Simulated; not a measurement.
# Sn4Tm4Pd8, r2SCAN: a self-consistent calculation at fixed positions

Program: an electronic-structure code (development build), plane waves with its own PAW datasets. The cell is a slab in vacuum. It was generated, and needn't be a real material.

## Input

Lengths are in Å, energies in eV and positions fractional. Keys for the starting density, mixing and convergence are left out.

```yaml
crystal:
  lattice:
    - [4.745123, 0.0, 0.0]
    - [2.484969, -4.020617, 0.0]
    - [0.0, 0.0, 32.03849749]
  atoms:
    - { symbol: Sn, position: [0.192763, 0.244887, 0.32760217] }
    - { symbol: Sn, position: [0.529178, 0.600362, 0.45366652] }
    - { symbol: Sn, position: [0.885623, 0.98383, 0.57519516] }
    - { symbol: Sn, position: [0.215853, 0.340807, 0.70037545] }
    - { symbol: Tm, position: [0.553862, 0.550873, 0.26530583] }
    - { symbol: Tm, position: [0.877301, 0.903423, 0.38772297] }
    - { symbol: Tm, position: [0.207998, 0.296822, 0.51760229] }
    - { symbol: Tm, position: [0.562118, 0.671909, 0.64110498] }
    - { symbol: Pd, position: [0.565659, 0.558113, 0.36047941] }
    - { symbol: Pd, position: [0.870905, 0.974472, 0.48202137] }
    - { symbol: Pd, position: [0.225801, 0.341965, 0.61084176] }
    - { symbol: Pd, position: [0.551435, 0.699134, 0.73469418] }
    - { symbol: Pd, position: [0.901816, 0.869628, 0.2960599] }
    - { symbol: Pd, position: [0.217519, 0.269717, 0.42066501] }
    - { symbol: Pd, position: [0.545325, 0.643779, 0.54582932] }
    - { symbol: Pd, position: [0.891305, 0.013231, 0.67378784] }
kpoints:
  mp_grid: { grid: [5, 5, 1], shift: [0.0, 0.5, 0.0] }
magnetization:
  spin_polarized: false
scf:
  occupations: { method: fermi_dirac }
  lower_state_search: standard
hamiltonian:
  pseudopotentials: { kind: paw }
  xc: r2scan
efield:
  axis: 3
  dipole_correction: true
  amplitude: -0.013
basis:
  ecutwfc: 500
```

## Result

- Free energy: -131737.6595 eV per cell, -8233.6037 eV per atom (its zero depends on the PAW datasets)
- Energy extrapolated to zero smearing: -131736.9298 eV per cell
- Valence electrons: 292
- k-points at the start of the run: 13
- Spin: not polarised

Electrons near each atom are the smooth valence density's integral over a sphere (radii in Å: Sn 1.40, Tm 1.40, Pd 1.40). The spheres may overlap, only waves up to 11 Å⁻¹ are summed, and the values aren't ionic charges.

| Atom | Electrons |
|---|---|
| Sn 1 | 12.30 |
| Sn 2 | 12.28 |
| Sn 3 | 12.28 |
| Sn 4 | 12.21 |
| Tm 5 | 20.83 |
| Tm 6 | 20.99 |
| Tm 7 | 20.96 |
| Tm 8 | 20.95 |
| Pd 9 | 17.36 |
| Pd 10 | 17.35 |
| Pd 11 | 17.35 |
| Pd 12 | 17.07 |
| Pd 13 | 17.36 |
| Pd 14 | 17.33 |
| Pd 15 | 17.37 |
| Pd 16 | 17.27 |

Long-wave Fourier components of the smooth valence density, as its integral over the cell times exp(-iG·r), in electrons:

| h k l | d, Å | Re | Im |
|---|---|---|---|
| 0 0 1 | 32.038 | -184 | -5.28 |
| 0 0 2 | 16.019 | -1.16 | 0.37 |
| 0 0 3 | 10.680 | 60.0 | 5.18 |
| 0 0 4 | 8.010 | -0.20 | -0.13 |
| 0 0 5 | 6.408 | -32.3 | -5.69 |
| 0 0 6 | 5.340 | 1.82 | -3.66 |
| 0 0 7 | 4.577 | 8.98 | 21.5 |
| 1 1 0 | 4.136 | 6.35 | -9.81 |
| 1 1 1 | 4.102 | 20.2 | -19.8 |
| 1 1 -1 | 4.102 | -11.6 | 14.0 |
| 1 0 0 | 4.036 | -15.2 | 10.9 |
| 0 1 0 | 4.021 | -17.3 | 18.1 |
| 1 1 2 | 4.005 | -31.6 | 20.9 |
| 1 1 -2 | 4.005 | -1.64 | 9.77 |

This state isn't known to be the ground state.
